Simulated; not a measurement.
# S6O2N4, a composed functional: a self-consistent calculation at fixed positions

Program: an electronic-structure code (development build), plane waves with its own PAW datasets. The cell is a known structure type with other elements put in, at an estimated volume, with no exact symmetry. It was generated, and needn't be a real material.

## Input

Lengths are in Å, energies in eV and positions fractional. Keys for the starting density, mixing and convergence are left out.

```yaml
crystal:
  lattice:
    - [3.69117632, 4.53163764, 0.00469908]
    - [3.71043294, -4.54752989, 0.16803791]
    - [2.85073205, 0.10578055, -6.45482187]
  atoms:
    - { symbol: S, position: [0.442632, 0.267071, 0.796328] }
    - { symbol: S, position: [0.277507, 0.434057, 0.279901] }
    - { symbol: O, position: [0.212023, 0.171215, 0.986973] }
    - { symbol: O, position: [0.18649, 0.228689, 0.489405] }
    - { symbol: S, position: [0.448369, 0.970472, 0.667032] }
    - { symbol: S, position: [0.967442, 0.439173, 0.176276] }
    - { symbol: "N", position: [0.600078, 0.840658, 0.812279] }
    - { symbol: "N", position: [0.857503, 0.626499, 0.293665] }
    - { symbol: S, position: [0.746887, 0.978513, 0.910144] }
    - { symbol: S, position: [0.984996, 0.745574, 0.401369] }
    - { symbol: "N", position: [0.683176, 0.24565, 0.875824] }
    - { symbol: "N", position: [0.248507, 0.669534, 0.360934] }
kpoints:
  mp_grid: { grid: [4, 3, 3], shift: [0.5, 0.5, 0.0] }
magnetization:
  spin_polarized: false
scf:
  occupations: { method: gaussian, width: 0.0941 }
  lower_state_search: "off"
hamiltonian:
  pseudopotentials: { kind: paw }
  xc: { exchange: r2scan, correlation: pbe }
basis:
  ecutwfc: 500
```

## Result

- Free energy: -8102.7025 eV per cell, -675.2252 eV per atom (its zero depends on the PAW datasets)
- Energy extrapolated to zero smearing: -8102.7025 eV per cell
- Valence electrons: 68
- k-points at the start of the run: 18
- Spin: not polarised

Electrons near each atom are the smooth valence density's integral over a sphere (radii in Å: S 1.32, O 0.95, N 1.02). The spheres may overlap, only waves up to 11 Å⁻¹ are summed, and the values aren't ionic charges.

| Atom | Electrons |
|---|---|
| S 1 | 6.76 |
| S 2 | 6.67 |
| O 3 | 5.84 |
| O 4 | 5.78 |
| S 5 | 5.68 |
| S 6 | 5.80 |
| N 7 | 5.38 |
| N 8 | 5.57 |
| S 9 | 6.61 |
| S 10 | 6.91 |
| N 11 | 5.15 |
| N 12 | 5.22 |

Long-wave Fourier components of the smooth valence density, as its integral over the cell times exp(-iG·r), in electrons:

| h k l | d, Å | Re | Im |
|---|---|---|---|
| 0 0 1 | 6.516 | 1.18 | -0.84 |
| 0 1 0 | 5.509 | 0.54 | -6.07 |
| 1 0 0 | 5.416 | 0.40 | -6.43 |
| 1 0 1 | 5.046 | -12.6 | -9.85 |
| 0 1 1 | 4.969 | 13.2 | 10.4 |
| 1 -1 0 | 4.537 | 0.06 | 0.39 |
| 1 -1 1 | 3.786 | -1.81 | 1.96 |
| 0 1 -1 | 3.714 | -2.24 | -23.7 |
| 1 -1 -1 | 3.664 | 1.80 | 2.31 |
| 1 1 1 | 3.659 | 1.87 | -0.74 |
| 1 0 -1 | 3.627 | 2.52 | 24.1 |
| 1 1 0 | 3.420 | -15.4 | 4.29 |
| 1 0 2 | 3.305 | 3.25 | -8.03 |
| 0 0 2 | 3.258 | -2.74 | 15.6 |

This state isn't known to be the ground state.
